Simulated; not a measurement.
# Ba4Hg4F8, PBE: a self-consistent calculation at fixed positions

Program: an electronic-structure code (development build), plane waves with its own PAW datasets. The cell is a known structure type with other elements put in, then strained and with its atoms displaced. It was generated, and needn't be a real material.

## Input

Lengths are in Å, energies in eV and positions fractional. Keys for the starting density, mixing and convergence are left out.

```yaml
crystal:
  lattice:
    - [6.157755, 0.114205, -0.023557]
    - [2.963131, -6.135798, 0.030777]
    - [0.031882, 0.056827, -8.400828]
  atoms:
    - { symbol: Ba, position: [0.346632, 0.35908, 0.943234] }
    - { symbol: Ba, position: [0.152653, 0.675239, 0.438062] }
    - { symbol: Ba, position: [0.672199, 0.702008, 0.066696] }
    - { symbol: Ba, position: [0.814942, 0.369197, 0.580936] }
    - { symbol: Hg, position: [0.045829, 0.921871, 0.865009] }
    - { symbol: Hg, position: [0.43296, 0.108938, 0.336845] }
    - { symbol: Hg, position: [0.946468, 0.126421, 0.14215] }
    - { symbol: Hg, position: [0.555716, 0.906727, 0.659183] }
    - { symbol: F, position: [0.394417, 0.206746, 0.597869] }
    - { symbol: F, position: [0.065024, 0.807952, 0.083707] }
    - { symbol: F, position: [0.640472, 0.786761, 0.433125] }
    - { symbol: F, position: [0.88487, 0.187652, 0.937592] }
    - { symbol: F, position: [0.306315, 0.82329, 0.747067] }
    - { symbol: F, position: [0.156825, 0.184766, 0.256406] }
    - { symbol: F, position: [0.666094, 0.185645, 0.246256] }
    - { symbol: F, position: [0.878375, 0.791522, 0.752452] }
kpoints:
  mp_grid: { grid: [3, 3, 2], shift: [0.0, 0.0, 0.0] }
magnetization:
  spin_polarized: false
scf:
  occupations: { method: fermi_dirac }
  lower_state_search: "off"
hamiltonian:
  pseudopotentials: { kind: paw }
  xc: pbe
basis:
  ecutwfc: 420
```

## Result

- Free energy: -85494.8878 eV per cell, -5343.4305 eV per atom (its zero depends on the PAW datasets)
- Energy extrapolated to zero smearing: -85494.7372 eV per cell
- Valence electrons: 176
- k-points at the start of the run: 10
- Spin: not polarised

Electrons near each atom are the smooth valence density's integral over a sphere (radii in Å: Ba 1.40, Hg 1.40, F 0.96). The spheres may overlap, only waves up to 11 Å⁻¹ are summed, and the values aren't ionic charges.

| Atom | Electrons |
|---|---|
| Ba 1 | 7.38 |
| Ba 2 | 7.36 |
| Ba 3 | 7.39 |
| Ba 4 | 7.38 |
| Hg 5 | 20.39 |
| Hg 6 | 19.76 |
| Hg 7 | 20.30 |
| Hg 8 | 19.31 |
| F 9 | 6.77 |
| F 10 | 6.83 |
| F 11 | 6.76 |
| F 12 | 7.12 |
| F 13 | 6.98 |
| F 14 | 7.17 |
| F 15 | 6.97 |
| F 16 | 6.89 |

Long-wave Fourier components of the smooth valence density, as its integral over the cell times exp(-iG·r), in electrons:

| h k l | d, Å | Re | Im |
|---|---|---|---|
| 0 0 1 | 8.400 | 4.98 | -0.01 |
| 0 1 0 | 6.189 | 59.2 | -2.85 |
| 1 0 0 | 5.594 | 4.58 | 2.18 |
| 1 1 0 | 5.431 | -0.94 | 1.24 |
| 0 1 -1 | 5.015 | 40.7 | -3.46 |
| 0 1 1 | 4.951 | -30.3 | -2.24 |
| 1 0 1 | 4.684 | 41.4 | 0.59 |
| 1 0 -1 | 4.629 | 41.9 | 2.56 |
| 1 1 1 | 4.562 | 42.9 | 2.31 |
| 1 1 -1 | 4.560 | 45.7 | -1.88 |
| 0 0 2 | 4.200 | -15.4 | -3.38 |
| 0 1 -2 | 3.497 | -21.6 | 2.76 |
| 1 -1 0 | 3.488 | 4.29 | -3.80 |
| 0 1 2 | 3.454 | -26.0 | 5.33 |

This state isn't known to be the ground state.
